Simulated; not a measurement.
# Yb2Cl2O4H4, PBE: a self-consistent calculation at fixed positions

Program: an electronic-structure code (development build), plane waves with its own PAW datasets. The cell is a known structure type with other elements put in, then strained and with its atoms displaced. It was generated, and needn't be a real material.

## Input

Lengths are in Å, energies in eV and positions fractional. Keys for the starting density, mixing and convergence are left out.

```yaml
crystal:
  lattice:
    - [6.027534, 0.042799, 0.015034]
    - [0.024315, 3.52644, 0.017638]
    - [-1.628318, 0.020111, 6.306652]
  atoms:
    - { symbol: Yb, position: [0.276333, 0.241862, 0.110629] }
    - { symbol: Yb, position: [0.715027, 0.754449, 0.890493] }
    - { symbol: Cl, position: [0.233292, 0.740896, 0.431987] }
    - { symbol: Cl, position: [0.765077, 0.236577, 0.55859] }
    - { symbol: O, position: [0.100875, 0.739638, 0.900473] }
    - { symbol: O, position: [0.886119, 0.252704, 0.085804] }
    - { symbol: H, position: [0.125856, 0.74425, 0.760158] }
    - { symbol: H, position: [0.876737, 0.249607, 0.231055] }
    - { symbol: O, position: [0.532991, 0.767295, 0.154826] }
    - { symbol: O, position: [0.46019, 0.239875, 0.844968] }
    - { symbol: H, position: [0.645846, 0.756103, 0.300249] }
    - { symbol: H, position: [0.364596, 0.249739, 0.70463] }
kpoints:
  mp_grid: { grid: [3, 5, 3], shift: [0.5, 0.5, 0.0] }
magnetization:
  spin_polarized: false
scf:
  occupations: { method: fermi_dirac }
  lower_state_search: "off"
hamiltonian:
  pseudopotentials: { kind: paw }
  xc: pbe
basis:
  ecutwfc: 420
```

## Result

- Free energy: -32093.5085 eV per cell, -2674.4590 eV per atom (its zero depends on the PAW datasets)
- Energy extrapolated to zero smearing: -32093.2144 eV per cell
- Valence electrons: 90
- k-points at the start of the run: 23
- Spin: not polarised

Electrons near each atom are the smooth valence density's integral over a sphere (radii in Å: Yb 1.40, Cl 1.28, O 0.95, H 0.66). The spheres may overlap, only waves up to 11 Å⁻¹ are summed, and the values aren't ionic charges.

| Atom | Electrons |
|---|---|
| Yb 1 | 22.07 |
| Yb 2 | 22.10 |
| Cl 3 | 6.26 |
| Cl 4 | 6.24 |
| O 5 | 5.90 |
| O 6 | 5.92 |
| H 7 | 1.07 |
| H 8 | 1.07 |
| O 9 | 5.86 |
| O 10 | 5.92 |
| H 11 | 0.92 |
| H 12 | 1.10 |

Long-wave Fourier components of the smooth valence density, as its integral over the cell times exp(-iG·r), in electrons:

| h k l | d, Å | Re | Im |
|---|---|---|---|
| 0 0 1 | 6.311 | 37.5 | -0.01 |
| 1 0 0 | 5.839 | -8.94 | -0.06 |
| 1 0 -1 | 4.939 | 16.1 | 0.37 |
| 1 0 1 | 3.838 | -24.5 | -0.09 |
| 0 1 0 | 3.526 | 1.97 | -0.03 |
| 0 0 2 | 3.155 | 9.97 | 0.58 |
| 1 0 -2 | 3.118 | 25.1 | 1.54 |
| 0 1 1 | 3.091 | -14.8 | -0.51 |
| 0 1 -1 | 3.065 | 16.8 | 0.27 |
| 1 1 0 | 3.040 | -22.8 | -0.29 |
| 1 -1 0 | 2.997 | 20.1 | 0.92 |
| 2 0 -1 | 2.942 | -19.4 | -1.73 |
| 2 0 0 | 2.920 | -26.6 | -1.18 |
| 1 1 -1 | 2.878 | -18.3 | -1.31 |

This state isn't known to be the ground state.
